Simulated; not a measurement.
# Eu2S4RbCs, PBE +U: a self-consistent calculation at fixed positions

Program: an electronic-structure code (development build), plane waves with its own PAW datasets. The cell is a crystal's, with a point defect. It was generated, and needn't be a real material.

## Input

Lengths are in Å, energies in eV and positions fractional. Keys for the starting density, mixing and convergence are left out.

```yaml
crystal:
  lattice:
    - [3.91382, 0.245679, -0.101473]
    - [-2.073637, 1.040215, 7.940896]
    - [-0.425529, -6.997261, 0.002953]
  atoms:
    - { symbol: Eu, position: [0.22952, 0.501286, 0.733858], spin: 7.0 }
    - { symbol: Eu, position: [0.775715, 0.491038, 0.23004], spin: 7.0 }
    - { symbol: S, position: [0.347089, 0.684872, 0.098104] }
    - { symbol: S, position: [0.839779, 0.69094, 0.616489] }
    - { symbol: S, position: [0.124781, 0.305302, 0.39829] }
    - { symbol: S, position: [0.642862, 0.301697, 0.894791] }
    - { symbol: Rb, position: [0.992955, 0.99585, 0.007807] }
    - { symbol: Cs, position: [0.50518, 0.007875, 0.510809] }
kpoints:
  mp_grid: { grid: [5, 3, 3], shift: [0.0, 0.0, 0.5] }
magnetization:
  spin_polarized: true
scf:
  occupations: { method: fermi_dirac }
hamiltonian:
  pseudopotentials: { kind: paw }
  xc: pbe
  hubbard:
    sites: [{ species: Eu, l: f, u_eff: 2.55 }]
    projectors: all-electron-ortho-atomic
total_charge: -2
basis:
  ecutwfc: 420
```

## Result

- Free energy: -30073.3062 eV per cell, -3759.1633 eV per atom (its zero depends on the PAW datasets)
- Energy extrapolated to zero smearing: -30073.2831 eV per cell
- Valence electrons: 78
- k-points at the start of the run: 23
- Spin: collinear
- Total spin moment of the cell: about 14.0 μB

Electrons near each atom are the smooth valence density's integral over a sphere (radii in Å: Eu 1.40, S 1.32, Rb 1.40, Cs 1.40). The spheres may overlap, only waves up to 11 Å⁻¹ are summed, and the values aren't ionic charges. The spin moments are the program's own, from other spheres that don't overlap.

| Atom | Electrons | Spin moment, μB |
|---|---|---|
| Eu 1 | 15.12 | 6.65 |
| Eu 2 | 15.11 | 6.66 |
| S 3 | 5.50 | -0.04 |
| S 4 | 5.51 | -0.04 |
| S 5 | 5.54 | -0.04 |
| S 6 | 5.51 | -0.04 |
| Rb 7 | 7.54 | 0.01 |
| Cs 8 | 6.80 | 0.01 |

Long-wave Fourier components of the smooth valence density, as its integral over the cell times exp(-iG·r), in electrons:

| h k l | d, Å | Re | Im |
|---|---|---|---|
| 0 1 0 | 7.883 | -23.4 | -1.11 |
| 0 0 1 | 6.879 | 1.07 | 0.74 |
| 0 1 -1 | 5.615 | 1.29 | 0.67 |
| 0 1 1 | 4.838 | -0.92 | 0.62 |
| 0 2 0 | 3.942 | 21.9 | 0.34 |
| 1 -1 0 | 3.820 | -3.39 | 0.63 |
| 1 0 0 | 3.732 | 4.49 | 0.70 |
| 0 2 -1 | 3.664 | -0.48 | 0.71 |
| 1 0 -1 | 3.524 | -12.8 | 3.47 |
| 1 -1 -1 | 3.475 | 17.4 | -3.40 |
| 0 0 2 | 3.439 | -9.33 | -5.95 |
| 0 1 -2 | 3.341 | 16.5 | -4.07 |
| 0 2 1 | 3.219 | 2.77 | 0.03 |
| 1 -1 1 | 3.218 | -11.0 | -1.76 |

This state isn't known to be the ground state.
